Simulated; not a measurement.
# IAg2Se4Sb, PBE: a self-consistent calculation at fixed positions

Program: an electronic-structure code (development build), plane waves with its own PAW datasets. The cell is disordered. It was generated, and needn't be a real material.

## Input

Lengths are in Å, energies in eV and positions fractional. Keys for the starting density, mixing and convergence are left out.

```yaml
crystal:
  lattice:
    - [6.529583, 0.308151, 0.832394]
    - [0.869182, 6.062732, 0.867495]
    - [-0.783422, -0.822911, 5.653734]
  atoms:
    - { symbol: I, position: [0.956748, 0.1061, 0.076308] }
    - { symbol: Ag, position: [0.308886, 0.701112, 0.88839] }
    - { symbol: Ag, position: [0.610912, 0.480049, 0.33065] }
    - { symbol: Se, position: [0.794447, 0.886824, 0.488751] }
    - { symbol: Se, position: [0.868471, 0.579772, 0.891732] }
    - { symbol: Se, position: [0.415962, 0.065856, 0.221249] }
    - { symbol: Se, position: [0.553849, 0.227956, 0.787141] }
    - { symbol: Sb, position: [0.130517, 0.469568, 0.438042] }
kpoints:
  mp_grid: { grid: [3, 3, 3], shift: [0.0, 0.0, 0.5] }
magnetization:
  spin_polarized: false
scf:
  occupations: { method: fermi_dirac }
  lower_state_search: "off"
hamiltonian:
  pseudopotentials: { kind: paw }
  xc: pbe
basis:
  ecutwfc: 420
```

## Result

- Free energy: -51051.1272 eV per cell, -6381.3909 eV per atom (its zero depends on the PAW datasets)
- Energy extrapolated to zero smearing: -51051.0167 eV per cell
- Valence electrons: 134
- k-points at the start of the run: 14
- Spin: not polarised

Electrons near each atom are the smooth valence density's integral over a sphere (radii in Å: I 1.40, Ag 1.40, Se 1.40, Sb 1.40). The spheres may overlap, only waves up to 11 Å⁻¹ are summed, and the values aren't ionic charges.

| Atom | Electrons |
|---|---|
| I 1 | 14.96 |
| Ag 2 | 17.78 |
| Ag 3 | 17.80 |
| Se 4 | 14.67 |
| Se 5 | 14.67 |
| Se 6 | 14.67 |
| Se 7 | 14.64 |
| Sb 8 | 12.77 |

Long-wave Fourier components of the smooth valence density, as its integral over the cell times exp(-iG·r), in electrons:

| h k l | d, Å | Re | Im |
|---|---|---|---|
| 1 0 0 | 6.452 | -8.59 | 11.6 |
| 0 1 0 | 6.056 | -9.64 | -1.12 |
| 0 0 1 | 5.765 | 8.56 | -7.44 |
| 1 1 0 | 4.943 | 3.18 | 11.8 |
| 1 0 -1 | 4.328 | 3.29 | -12.9 |
| 1 0 1 | 4.271 | 4.37 | -7.73 |
| 0 1 -1 | 4.214 | 18.0 | 7.51 |
| 0 1 1 | 4.138 | -4.72 | -8.35 |
| 1 -1 0 | 4.028 | -5.51 | -9.30 |
| 1 1 -1 | 3.800 | 33.0 | -22.4 |
| 1 1 1 | 3.707 | 1.08 | -13.8 |
| 1 -1 1 | 3.308 | -15.0 | -24.1 |
| 1 -1 -1 | 3.296 | -17.5 | 9.38 |
| 2 0 0 | 3.226 | 4.97 | 12.2 |

This state isn't known to be the ground state.
